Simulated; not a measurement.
# Nb4Cu2, r2SCAN: a self-consistent calculation at fixed positions

Program: an electronic-structure code (development build), plane waves with its own PAW datasets. The cell is a known structure type with other elements put in, then strained and with its atoms displaced. It was generated, and needn't be a real material.

## Input

Lengths are in Å, energies in eV and positions fractional. Keys for the starting density, mixing and convergence are left out.

```yaml
crystal:
  lattice:
    - [0.006738, 0.006098, 4.872156]
    - [3.120824, -3.11268, 2.436486]
    - [3.105135, 3.10373, -2.427894]
  atoms:
    - { symbol: Nb, position: [0.638995, 0.504954, 0.802711] }
    - { symbol: Nb, position: [0.188398, 0.183928, 0.52738] }
    - { symbol: Nb, position: [0.374613, 0.515315, 0.220389] }
    - { symbol: Nb, position: [0.799752, 0.841761, 0.480414] }
    - { symbol: Cu, position: [0.198878, 0.034574, 0.963679] }
    - { symbol: Cu, position: [0.71287, 0.985415, 0.005307] }
kpoints:
  mp_grid: { grid: [5, 4, 4], shift: [0.0, 0.5, 0.0] }
magnetization:
  spin_polarized: false
scf:
  occupations: { method: fermi_dirac }
  lower_state_search: "off"
hamiltonian:
  pseudopotentials: { kind: paw }
  xc: r2scan
basis:
  ecutwfc: 500
```

## Result

- Free energy: -31515.7308 eV per cell, -5252.6218 eV per atom (its zero depends on the PAW datasets)
- Energy extrapolated to zero smearing: -31515.6367 eV per cell
- Valence electrons: 90
- k-points at the start of the run: 40
- Spin: not polarised

Electrons near each atom are the smooth valence density's integral over a sphere (radii in Å: Nb 1.40, Cu 1.40). The spheres may overlap, only waves up to 11 Å⁻¹ are summed, and the values aren't ionic charges.

| Atom | Electrons |
|---|---|
| Nb 1 | 11.47 |
| Nb 2 | 11.42 |
| Nb 3 | 11.39 |
| Nb 4 | 11.45 |
| Cu 5 | 19.26 |
| Cu 6 | 19.31 |

Long-wave Fourier components of the smooth valence density, as its integral over the cell times exp(-iG·r), in electrons:

| h k l | d, Å | Re | Im |
|---|---|---|---|
| 0 1 0 | 4.407 | 23.0 | -1.59 |
| 0 0 1 | 4.395 | 19.0 | 3.33 |
| 1 1 0 | 3.842 | -2.90 | -1.54 |
| 1 0 0 | 3.841 | -4.36 | 1.12 |
| 1 0 -1 | 3.832 | -1.60 | -0.73 |
| 1 1 -1 | 3.832 | -7.09 | -0.78 |
| 0 1 1 | 3.113 | 21.7 | 1.96 |
| 0 1 -1 | 3.111 | 15.5 | -4.10 |
| 2 1 -1 | 2.436 | -3.54 | -10.4 |
| 1 2 0 | 2.421 | -23.8 | 1.42 |
| 1 -1 0 | 2.420 | 21.4 | 3.03 |
| 1 1 1 | 2.419 | 16.9 | -1.93 |
| 1 0 1 | 2.418 | -6.71 | 2.66 |
| 1 -1 -1 | 2.418 | -14.0 | -1.57 |

This state isn't known to be the ground state.
